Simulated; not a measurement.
# Rb2Na2S2, PBE: a self-consistent calculation at fixed positions

Program: an electronic-structure code (development build), plane waves with its own PAW datasets. The cell is strained, with displaced atoms. It was generated, and needn't be a real material.

## Input

Lengths are in Å, energies in eV and positions fractional. Keys for the starting density, mixing and convergence are left out.

```yaml
crystal:
  lattice:
    - [4.722829, -0.037712, 0.058255]
    - [-0.037712, 4.826707, -0.002821]
    - [0.093772, -0.00454, 7.622309]
  atoms:
    - { symbol: Rb, position: [0.986527, 0.515772, 0.652151] }
    - { symbol: Rb, position: [0.431492, 0.033861, 0.337333] }
    - { symbol: Na, position: [0.955171, 0.881888, 0.035702] }
    - { symbol: Na, position: [0.466014, 0.537351, 0.98604] }
    - { symbol: S, position: [0.021273, 0.490499, 0.182428] }
    - { symbol: S, position: [0.520037, 0.98914, 0.798427] }
kpoints:
  mp_grid: { grid: [4, 4, 3], shift: [0.0, 0.5, 0.5] }
magnetization:
  spin_polarized: false
scf:
  occupations: { method: fermi_dirac, width: 0.047 }
  lower_state_search: "off"
hamiltonian:
  pseudopotentials: { kind: paw }
  xc: pbe
basis:
  ecutwfc: 420
```

## Result

- Free energy: -11316.9381 eV per cell, -1886.1563 eV per atom (its zero depends on the PAW datasets)
- Energy extrapolated to zero smearing: -11316.9381 eV per cell
- Valence electrons: 48
- k-points at the start of the run: 24
- Spin: not polarised

Electrons near each atom are the smooth valence density's integral over a sphere (radii in Å: Rb 1.40, Na 1.40, S 1.32). The spheres may overlap, only waves up to 11 Å⁻¹ are summed, and the values aren't ionic charges.

| Atom | Electrons |
|---|---|
| Rb 1 | 7.46 |
| Rb 2 | 7.46 |
| Na 3 | 8.56 |
| Na 4 | 8.41 |
| S 5 | 5.35 |
| S 6 | 5.25 |

Long-wave Fourier components of the smooth valence density, as the integral over the cell of the density times exp(-iG·r), in electrons:

| h k l | d, Å | Re | Im |
|---|---|---|---|
| 0 0 1 | 7.621 | 12.1 | -1.12 |
| 0 1 0 | 4.826 | -1.95 | 6.35 |
| 1 0 0 | 4.721 | 0.43 | -1.62 |
| 0 1 -1 | 4.079 | -0.95 | 10.3 |
| 0 1 1 | 4.076 | -2.96 | 3.39 |
| 1 0 1 | 4.059 | -3.20 | 0.48 |
| 1 0 -1 | 3.970 | 2.37 | 2.09 |
| 0 0 2 | 3.810 | 3.66 | -2.86 |
| 1 -1 0 | 3.402 | -2.60 | -2.55 |
| 1 1 0 | 3.349 | -5.30 | 5.25 |
| 1 -1 1 | 3.128 | 11.8 | 0.82 |
| 1 -1 -1 | 3.085 | 16.8 | 3.58 |
| 1 1 1 | 3.085 | 13.4 | 5.85 |
| 1 1 -1 | 3.047 | 12.3 | 6.22 |

This state isn't known to be the ground state.
